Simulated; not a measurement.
# Pr2Si2Al, PBE +U: a self-consistent calculation at fixed positions

Program: an electronic-structure code (development build), plane waves with its own PAW datasets. The cell is a known structure type with other elements put in, then strained and with its atoms displaced. It was generated, and needn't be a real material.

## Input

Lengths are in Å, energies in eV and positions fractional. Keys for the starting density, mixing and convergence are left out.

```yaml
crystal:
  lattice:
    - [0.10763, -0.1539, 3.976188]
    - [4.26508, -3.161279, 2.210188]
    - [4.114364, 3.097236, -1.983791]
  atoms:
    - { symbol: Pr, position: [0.578881, 0.690206, 0.726883], spin: 1.4 }
    - { symbol: Pr, position: [0.578201, 0.274248, 0.371281], spin: 1.4 }
    - { symbol: Si, position: [0.823323, 0.743318, 0.363052], spin: 0.0 }
    - { symbol: Si, position: [0.211257, 0.261773, 0.708415], spin: 0.0 }
    - { symbol: Al, position: [0.968042, 0.05387, 0.012865], spin: 0.0 }
  symmetry: { detect: false, time_reversal: true }
kpoints:
  mp_grid: { grid: [6, 4, 4], shift: [0.0, 0.5, 0.5] }
magnetization:
  spin_polarized: true
scf:
  occupations: { method: fermi_dirac, width: 0.0129 }
hamiltonian:
  pseudopotentials: { kind: paw }
  xc: pbe
  hubbard:
    projectors: all-electron-ortho-atomic
    sites: [{ species: Pr, l: f, u_eff: 6.88 }]
basis:
  ecutwfc: 420
```

## Result

- Free energy: -15677.0472 eV per cell, -3135.4094 eV per atom (its zero depends on the PAW datasets)
- Energy extrapolated to zero smearing: -15677.0461 eV per cell
- Valence electrons: 37
- k-points at the start of the run: 48
- Spin: collinear
- Total spin moment of the cell: about 4.3 μB

Electrons near each atom are the smooth valence density's integral over a sphere (radii in Å: Pr 1.40, Si 1.40, Al 1.40). The spheres may overlap, only waves up to 11 Å⁻¹ are summed, and the values aren't ionic charges. The spin moments are the program's own, from other spheres that don't overlap.

| Atom | Electrons | Spin moment, μB |
|---|---|---|
| Pr 1 | 10.66 | 1.95 |
| Pr 2 | 10.71 | 1.93 |
| Si 3 | 3.54 | -0.01 |
| Si 4 | 3.76 | -0.01 |
| Al 5 | 2.13 | 0.00 |

Long-wave Fourier components of the smooth valence density, as its integral over the cell times exp(-iG·r), in electrons:

| h k l | d, Å | Re | Im |
|---|---|---|---|
| 0 1 0 | 4.953 | -3.46 | -1.14 |
| 0 0 1 | 4.898 | -8.43 | 2.86 |
| 0 1 1 | 4.185 | -7.10 | 0.94 |
| 1 1 0 | 3.659 | 1.08 | -1.14 |
| 1 0 -1 | 3.511 | 3.59 | -1.25 |
| 1 1 -1 | 3.440 | -11.6 | 0.98 |
| 1 0 0 | 3.216 | -9.22 | 5.91 |
| 0 1 -1 | 3.046 | 8.77 | 3.99 |
| 1 2 0 | 2.729 | 7.85 | -2.26 |
| 1 1 1 | 2.597 | 6.26 | -4.57 |
| 1 0 -2 | 2.591 | 6.16 | 1.07 |
| 0 2 1 | 2.548 | 7.50 | -0.83 |
| 0 1 2 | 2.525 | 6.03 | -3.34 |
| 1 -1 -1 | 2.505 | 5.88 | -1.69 |

This state isn't known to be the ground state. An open f shell has many self-consistent states, and a run often ends in a higher one.
